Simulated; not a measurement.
# LiF6Cs2, PBEsol: a self-consistent calculation at fixed positions

Program: an electronic-structure code (development build), plane waves with its own PAW datasets. The cell is a known structure type with other elements put in, at an estimated volume. It was generated, and needn't be a real material.

## Input

Lengths are in Å, energies in eV and positions fractional. Keys for the starting density, mixing and convergence are left out.

```yaml
crystal:
  lattice:
    - [3.183988, 5.514826, 0.0]
    - [-3.183988, 5.514826, 0.0]
    - [0.0, 0.0, 4.977154]
  atoms:
    - { symbol: Li, position: [0.0, 0.0, 0.0] }
    - { symbol: F, position: [0.16, 0.68, 0.198] }
    - { symbol: F, position: [0.16, 0.16, 0.198] }
    - { symbol: F, position: [0.68, 0.16, 0.198] }
    - { symbol: F, position: [0.84, 0.32, 0.802] }
    - { symbol: F, position: [0.32, 0.84, 0.802] }
    - { symbol: F, position: [0.84, 0.84, 0.802] }
    - { symbol: Cs, position: [0.3333, 0.3334, 0.692] }
    - { symbol: Cs, position: [0.6667, 0.6666, 0.308] }
kpoints:
  mp_grid: { grid: [3, 3, 4], shift: [0.0, 0.0, 0.0] }
magnetization:
  spin_polarized: false
scf:
  occupations: { method: fermi_dirac, width: 0.0456 }
  lower_state_search: "off"
hamiltonian:
  pseudopotentials: { kind: paw }
  xc: pbesol
basis:
  ecutwfc: 420
```

## Result

- Free energy: -16175.2007 eV per cell, -1797.2445 eV per atom (its zero depends on the PAW datasets)
- Energy extrapolated to zero smearing: -16175.0786 eV per cell
- Valence electrons: 63
- k-points at the start of the run: 14
- Spin: not polarised

Electrons near each atom are the smooth valence density's integral over a sphere (radii in Å: Li 1.40, F 0.96, Cs 1.40). The spheres may overlap, only waves up to 11 Å⁻¹ are summed, and the values aren't ionic charges.

| Atom | Electrons |
|---|---|
| Li 1 | 3.45 |
| F 2 | 6.48 |
| F 3 | 6.48 |
| F 4 | 6.48 |
| F 5 | 6.48 |
| F 6 | 6.48 |
| F 7 | 6.48 |
| Cs 8 | 6.67 |
| Cs 9 | 6.67 |

Long-wave Fourier components of the smooth valence density, as its integral over the cell times exp(-iG·r), in electrons:

| h k l | d, Å | Re | Im |
|---|---|---|---|
| 0 1 0 | 5.515 | 4.67 | 0.00 |
| 1 0 0 | 5.515 | 4.68 | 0.00 |
| 1 1 0 | 5.515 | 4.68 | 0.00 |
| 0 0 1 | 4.977 | 10.6 | 0.00 |
| 0 1 1 | 3.695 | 3.97 | 0.00 |
| 0 1 -1 | 3.695 | 8.00 | 0.00 |
| 1 0 1 | 3.695 | 3.97 | 0.00 |
| 1 0 -1 | 3.695 | 8.00 | 0.00 |
| 1 1 1 | 3.695 | 8.00 | 0.00 |
| 1 1 -1 | 3.695 | 3.97 | 0.00 |
| 1 -1 0 | 3.184 | -2.32 | 0.00 |
| 1 2 0 | 3.184 | -2.32 | 0.00 |
| 2 1 0 | 3.184 | -2.32 | 0.00 |
| 0 2 0 | 2.757 | -16.0 | 0.00 |

This state isn't known to be the ground state.
